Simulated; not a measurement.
# Sb4Ru2, r2SCAN with spin-orbit coupling: a self-consistent calculation at fixed positions

Program: an electronic-structure code (development build), plane waves with its own PAW datasets. The cell is a known structure type with other elements put in, at an estimated volume. It was generated, and needn't be a real material.

## Input

Lengths are in Å, energies in eV and positions fractional. Keys for the starting density, mixing and convergence are left out.

```yaml
crystal:
  lattice:
    - [5.913989, 0.0, 0.0]
    - [0.0, 6.655238, 0.0]
    - [0.0, 0.0, 3.197075]
  atoms:
    - { symbol: Sb, position: [0.18, 0.36, 0.0] }
    - { symbol: Sb, position: [0.82, 0.64, 0.0] }
    - { symbol: Sb, position: [0.68, 0.14, 0.5] }
    - { symbol: Sb, position: [0.32, 0.86, 0.5] }
    - { symbol: Ru, position: [0.0, 0.0, 0.0], spin: 2, spin_axis: [0.0, 0.0, 1.0] }
    - { symbol: Ru, position: [0.5, 0.5, 0.5], spin: 2, spin_axis: [0.0, 0.0, 1.0] }
kpoints:
  mp_grid: { grid: [3, 3, 6], shift: [0.5, 0.5, 0.0] }
magnetization:
  noncollinear: true
  spin_orbit: true
scf:
  occupations: { method: methfessel_paxton, width: 0.0612 }
hamiltonian:
  pseudopotentials: { kind: paw_fr }
  xc: r2scan
basis:
  ecutwfc: 500
```

## Result

- Free energy: -37723.4145 eV per cell, -6287.2357 eV per atom (its zero depends on the PAW datasets)
- Energy extrapolated to zero smearing: -37723.4145 eV per cell
- Valence electrons: 92
- k-points at the start of the run: 16
- Spin: spinor wavefunctions, with every site's spin moment under 0.01 μB

Electrons near each atom are the smooth valence density's integral over a sphere (radii in Å: Sb 1.40, Ru 1.40). The spheres may overlap, only waves up to 11 Å⁻¹ are summed, and the values aren't ionic charges.

| Atom | Electrons |
|---|---|
| Sb 1 | 13.27 |
| Sb 2 | 13.27 |
| Sb 3 | 13.27 |
| Sb 4 | 13.27 |
| Ru 5 | 15.35 |
| Ru 6 | 15.35 |

Long-wave Fourier components of the smooth valence density, as its integral over the cell times exp(-iG·r), in electrons:

| h k l | d, Å | Re | Im |
|---|---|---|---|
| 1 1 0 | 4.421 | 12.8 | 0.00 |
| 1 -1 0 | 4.421 | 12.8 | 0.00 |
| 0 2 0 | 3.328 | 13.9 | 0.00 |
| 2 0 0 | 2.957 | -3.26 | 0.00 |
| 1 2 0 | 2.900 | 30.5 | 0.00 |
| 1 -2 0 | 2.900 | -30.5 | 0.00 |
| 0 1 1 | 2.882 | -3.20 | 0.00 |
| 0 1 -1 | 2.882 | -3.20 | 0.00 |
| 1 0 1 | 2.812 | 32.7 | 0.00 |
| 1 0 -1 | 2.812 | 32.7 | 0.00 |
| 2 1 0 | 2.702 | -19.2 | 0.00 |
| 2 -1 0 | 2.702 | 19.2 | 0.00 |
| 1 1 1 | 2.591 | -21.7 | 0.00 |
| 1 1 -1 | 2.591 | -21.7 | 0.00 |

This state isn't known to be the ground state.
